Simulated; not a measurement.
# O2, HSE06: a self-consistent calculation at fixed positions

Program: an electronic-structure code (development build), plane waves with its own PAW datasets. The system is an isolated atom, molecule or cluster in a periodic box.

## Input

Lengths are in Å, energies in eV and positions fractional. Keys for the starting density, mixing and convergence are left out.

```yaml
crystal:
  lattice:
    - [9.570475, 0.0, 0.0]
    - [0.0, 8.205496, 0.0]
    - [0.0, 0.0, 8.535254]
  atoms:
    - { symbol: O, position: [0.570399755, 0.496982425, 0.521902512], spin: 1.0 }
    - { symbol: O, position: [0.429600245, 0.503017575, 0.478097488], spin: 1.0 }
kpoints:
  mp_grid: { grid: [1, 1, 1], shift: [0, 0, 0] }
magnetization:
  spin_polarized: true
scf:
  occupations: { method: gaussian, width: 0.0587 }
hamiltonian:
  pseudopotentials: { kind: paw }
  xc: hse06
basis:
  ecutwfc: 420
```

## Result

- Free energy: -1128.1706 eV per cell, -564.0853 eV per atom (its zero depends on the PAW datasets)
- Valence electrons: 12
- k-points at the start of the run: 1
- Spin: collinear
- Total spin moment of the cell: about 2.0 μB

Electrons near each atom are the smooth valence density's integral over a sphere (radii in Å: O 0.95). The spheres may overlap, only waves up to 11 Å⁻¹ are summed, and the values aren't ionic charges. The spin moments are the program's own, from other spheres that don't overlap.

| Atom | Electrons | Spin moment, μB |
|---|---|---|
| O 1 | 5.43 | 0.70 |
| O 2 | 5.43 | 0.70 |

Long-wave Fourier components of the smooth valence density, as its integral over the cell times exp(-iG·r), in electrons:

| h k l | d, Å | Re | Im |
|---|---|---|---|
| 1 0 0 | 9.570 | -10.5 | 0.00 |
| 0 0 1 | 8.535 | -11.3 | 0.00 |
| 0 1 0 | 8.206 | -11.4 | 0.00 |
| 1 0 1 | 6.370 | 9.23 | 0.00 |
| 1 0 -1 | 6.370 | 10.5 | 0.00 |
| 1 1 0 | 6.229 | 10.0 | 0.00 |
| 1 -1 0 | 6.229 | 9.84 | 0.00 |
| 0 1 1 | 5.915 | 10.8 | 0.00 |
| 0 1 -1 | 5.915 | 10.7 | 0.00 |
| 1 1 1 | 5.032 | -8.89 | 0.00 |
| 1 1 -1 | 5.032 | -10.1 | 0.00 |
| 1 -1 1 | 5.032 | -8.67 | 0.00 |
| 1 -1 -1 | 5.032 | -9.94 | 0.00 |
| 2 0 0 | 4.785 | 6.55 | 0.00 |

This state isn't known to be the ground state.
